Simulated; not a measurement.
# Fe2C2O6, r2SCAN +U: a self-consistent calculation at fixed positions

Program: an electronic-structure code (development build), plane waves with its own PAW datasets. The cell matches entry 9015604 of the Crystallography Open Database, at 1.002 times its volume per atom.

## Input

Lengths are in Å, energies in eV and positions fractional. Keys for the starting density, mixing and convergence are left out.

```yaml
crystal:
  lattice:
    - [2.2628263, 1.30644574, 4.46928957]
    - [-2.2628263, 1.30644574, 4.46928957]
    - [0.0, -2.61289148, 4.46928957]
  atoms:
    - { symbol: Fe, position: [0.0, 0.0, 0.0], spin: 4.0 }
    - { symbol: Fe, position: [0.5, 0.5, 0.5], spin: -4.0 }
    - { symbol: C, position: [0.25, 0.25, 0.25] }
    - { symbol: C, position: [0.75, 0.75, 0.75] }
    - { symbol: O, position: [0.53, 0.97, 0.25] }
    - { symbol: O, position: [0.25, 0.53, 0.97] }
    - { symbol: O, position: [0.97, 0.25, 0.53] }
    - { symbol: O, position: [0.47, 0.03, 0.75] }
    - { symbol: O, position: [0.75, 0.47, 0.03] }
    - { symbol: O, position: [0.03, 0.75, 0.47] }
kpoints:
  mp_grid: { grid: [5, 5, 5], shift: [0.0, 0.0, 0.0] }
magnetization:
  spin_polarized: true
scf:
  occupations: { method: methfessel_paxton, width: 0.1444 }
hamiltonian:
  pseudopotentials: { kind: paw }
  xc: r2scan
  hubbard:
    projectors: all-electron-ortho-atomic
    sites: [{ species: Fe, l: d, u_eff: 3.94 }]
basis:
  ecutwfc: 500
```

## Result

- Free energy: -12882.2486 eV per cell, -1288.2249 eV per atom (its zero depends on the PAW datasets)
- Energy extrapolated to zero smearing: -12882.2486 eV per cell
- Valence electrons: 76
- k-points at the start of the run: 63 (the crystal's symmetry wasn't imposed)
- Spin: collinear
- Total spin moment of the cell: about 0.0 μB

Electrons near each atom are the smooth valence density's integral over a sphere (radii in Å: Fe 1.40, C 1.06, O 0.95). The spheres may overlap, only waves up to 11 Å⁻¹ are summed, and the values aren't ionic charges. The spin moments are the program's own, from other spheres that don't overlap.

| Atom | Electrons | Spin moment, μB |
|---|---|---|
| Fe 1 | 16.14 | 3.38 |
| Fe 2 | 16.14 | -3.38 |
| C 3 | 6.21 | 0.00 |
| C 4 | 6.21 | 0.00 |
| O 5 | 6.13 | 0.00 |
| O 6 | 6.13 | 0.00 |
| O 7 | 6.13 | 0.00 |
| O 8 | 6.13 | 0.00 |
| O 9 | 6.13 | 0.00 |
| O 10 | 6.13 | 0.00 |

Long-wave Fourier components of the smooth valence density, as its integral over the cell times exp(-iG·r), in electrons:

| h k l | d, Å | Re | Im |
|---|---|---|---|
| 0 0 1 | 3.762 | 0.03 | 0.00 |
| 0 1 0 | 3.762 | -0.03 | 0.00 |
| 1 1 0 | 3.384 | 13.5 | 0.00 |
| 0 1 1 | 3.384 | 13.7 | 0.00 |
| 1 0 1 | 3.384 | 13.5 | 0.00 |
| 1 1 2 | 2.547 | 28.9 | 0.00 |
| 1 2 1 | 2.547 | 28.9 | 0.00 |
| 2 1 1 | 2.547 | 28.7 | 0.00 |
| 0 1 -1 | 2.263 | 12.1 | 0.00 |
| 1 0 -1 | 2.263 | 12.2 | 0.00 |
| 1 -1 0 | 2.263 | 12.2 | 0.00 |
| 2 2 2 | 2.235 | -5.02 | 0.00 |
| 2 2 1 | 2.213 | -0.06 | 0.00 |
| 2 1 2 | 2.213 | 0.06 | 0.00 |

This state isn't known to be the ground state.
